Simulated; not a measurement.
# Si4Ta4Rh4, r2SCAN: a self-consistent calculation at fixed positions

Program: an electronic-structure code (development build), plane waves with its own PAW datasets. The cell matches entry 1522285 of the Crystallography Open Database, at 1.000 times its volume per atom.

## Input

Lengths are in Å, energies in eV and positions fractional. Keys for the starting density, mixing and convergence are left out.

```yaml
crystal:
  lattice:
    - [6.36693, 0.0, 0.0]
    - [0.0, 3.747547, 0.0]
    - [0.0, 0.0, 7.299066]
  atoms:
    - { symbol: Si, position: [0.7788, 0.25, 0.6345] }
    - { symbol: Si, position: [0.7212, 0.75, 0.1345] }
    - { symbol: Si, position: [0.2788, 0.25, 0.8655] }
    - { symbol: Si, position: [0.2212, 0.75, 0.3655] }
    - { symbol: Ta, position: [0.0263, 0.25, 0.1728] }
    - { symbol: Ta, position: [0.4737, 0.75, 0.6728] }
    - { symbol: Ta, position: [0.5263, 0.25, 0.3272] }
    - { symbol: Ta, position: [0.9737, 0.75, 0.8272] }
    - { symbol: Rh, position: [0.1473, 0.25, 0.5659] }
    - { symbol: Rh, position: [0.3527, 0.75, 0.0659] }
    - { symbol: Rh, position: [0.6473, 0.25, 0.9341] }
    - { symbol: Rh, position: [0.8527, 0.75, 0.4341] }
kpoints:
  mp_grid: { grid: [3, 5, 3], shift: [0.5, 0.0, 0.0] }
magnetization:
  spin_polarized: false
scf:
  occupations: { method: fermi_dirac }
  lower_state_search: "off"
hamiltonian:
  pseudopotentials: { kind: paw }
  xc: r2scan
basis:
  ecutwfc: 500
```

## Result

- Free energy: -68005.0958 eV per cell, -5667.0913 eV per atom (its zero depends on the PAW datasets)
- Energy extrapolated to zero smearing: -68005.0425 eV per cell
- Valence electrons: 136
- k-points at the start of the run: 12
- Spin: not polarised

Electrons near each atom are the smooth valence density's integral over a sphere (radii in Å: Si 1.40, Ta 1.40, Rh 1.40). The spheres may overlap, only waves up to 11 Å⁻¹ are summed, and the values aren't ionic charges.

| Atom | Electrons |
|---|---|
| Si 1 | 4.18 |
| Si 2 | 4.18 |
| Si 3 | 4.18 |
| Si 4 | 4.18 |
| Ta 5 | 11.16 |
| Ta 6 | 11.16 |
| Ta 7 | 11.16 |
| Ta 8 | 11.16 |
| Rh 9 | 16.77 |
| Rh 10 | 16.77 |
| Rh 11 | 16.77 |
| Rh 12 | 16.77 |

Long-wave Fourier components of the smooth valence density, as its integral over the cell times exp(-iG·r), in electrons:

| h k l | d, Å | Re | Im |
|---|---|---|---|
| 1 0 1 | 4.798 | -14.2 | 0.00 |
| 1 0 -1 | 4.798 | -14.2 | 0.00 |
| 0 0 2 | 3.650 | 14.6 | 0.00 |
| 0 1 1 | 3.334 | -2.90 | 0.00 |
| 0 1 -1 | 3.334 | 2.90 | 0.00 |
| 2 0 0 | 3.183 | 9.16 | 0.00 |
| 1 0 2 | 3.166 | -25.2 | 0.00 |
| 1 0 -2 | 3.166 | 25.2 | 0.00 |
| 1 1 1 | 2.953 | 26.3 | 0.00 |
| 1 1 -1 | 2.953 | 26.3 | 0.00 |
| 1 -1 1 | 2.953 | -26.3 | 0.00 |
| 1 -1 -1 | 2.953 | -26.3 | 0.00 |
| 2 0 1 | 2.918 | 7.88 | 0.00 |
| 2 0 -1 | 2.918 | -7.88 | 0.00 |

This state isn't known to be the ground state.
